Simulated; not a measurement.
# Ni2Cr4O8, PBE: a self-consistent calculation at fixed positions

Program: an electronic-structure code (development build), plane waves with its own PAW datasets. The cell is strained, with displaced atoms. It was generated, and needn't be a real material.

## Input

Lengths are in Å, energies in eV and positions fractional. Keys for the starting density, mixing and convergence are left out.

```yaml
crystal:
  lattice:
    - [-0.014922, 4.154436, 4.169654]
    - [4.16088, -0.010989, 4.165721]
    - [4.173589, 4.163211, -0.023698]
  atoms:
    - { symbol: Ni, position: [0.025049, 0.988445, 0.995195] }
    - { symbol: Ni, position: [0.239089, 0.263833, 0.253895] }
    - { symbol: Cr, position: [0.629083, 0.629496, 0.628629] }
    - { symbol: Cr, position: [0.119171, 0.635526, 0.617794] }
    - { symbol: Cr, position: [0.597668, 0.649185, 0.110732] }
    - { symbol: Cr, position: [0.635619, 0.127899, 0.617021] }
    - { symbol: O, position: [0.381545, 0.361602, 0.37194] }
    - { symbol: O, position: [0.37998, 0.89528, 0.877811] }
    - { symbol: O, position: [0.350008, 0.385301, 0.881235] }
    - { symbol: O, position: [0.887884, 0.364448, 0.867301] }
    - { symbol: O, position: [0.879915, 0.395116, 0.378837] }
    - { symbol: O, position: [0.854643, 0.879911, 0.875106] }
    - { symbol: O, position: [0.389919, 0.868863, 0.386393] }
    - { symbol: O, position: [0.884245, 0.852276, 0.366586] }
kpoints:
  mp_grid: { grid: [4, 4, 4], shift: [0.5, 0.0, 0.0] }
magnetization:
  spin_polarized: false
scf:
  occupations: { method: fermi_dirac }
  lower_state_search: "off"
hamiltonian:
  pseudopotentials: { kind: paw }
  xc: pbe
basis:
  ecutwfc: 420
```

## Result

- Free energy: -29726.0322 eV per cell, -2123.2880 eV per atom (its zero depends on the PAW datasets)
- Energy extrapolated to zero smearing: -29725.7962 eV per cell
- Valence electrons: 140
- k-points at the start of the run: 32
- Spin: not polarised

Electrons near each atom are the smooth valence density's integral over a sphere (radii in Å: Ni 1.38, Cr 1.40, O 0.95). The spheres may overlap, only waves up to 11 Å⁻¹ are summed, and the values aren't ionic charges.

| Atom | Electrons |
|---|---|
| Ni 1 | 18.90 |
| Ni 2 | 19.10 |
| Cr 3 | 13.70 |
| Cr 4 | 13.55 |
| Cr 5 | 13.71 |
| Cr 6 | 13.54 |
| O 7 | 5.70 |
| O 8 | 5.78 |
| O 9 | 5.65 |
| O 10 | 5.64 |
| O 11 | 5.69 |
| O 12 | 5.66 |
| O 13 | 5.66 |
| O 14 | 5.69 |

Long-wave Fourier components of the smooth valence density, as the integral over the cell of the density times exp(-iG·r), in electrons:

| h k l | d, Å | Re | Im |
|---|---|---|---|
| 0 0 1 | 4.836 | -0.91 | 1.31 |
| 1 0 0 | 4.822 | 0.26 | -2.41 |
| 0 1 0 | 4.816 | -0.30 | 3.76 |
| 1 1 1 | 4.799 | 2.29 | -1.98 |
| 1 1 0 | 4.179 | -2.80 | -0.95 |
| 0 1 1 | 4.175 | 1.60 | 3.24 |
| 1 0 1 | 4.164 | -4.05 | -3.05 |
| 1 0 -1 | 2.963 | 26.5 | -3.70 |
| 0 1 -1 | 2.957 | 26.9 | -0.14 |
| 1 -1 0 | 2.949 | 25.7 | 2.10 |
| 1 1 2 | 2.947 | 26.7 | -5.38 |
| 1 2 1 | 2.944 | 26.1 | -3.36 |
| 2 1 1 | 2.943 | 26.2 | 0.48 |
| 1 1 -1 | 2.527 | 21.7 | -26.0 |

This state isn't known to be the ground state. Spin polarisation was switched off, and a magnetic state may lie much lower.
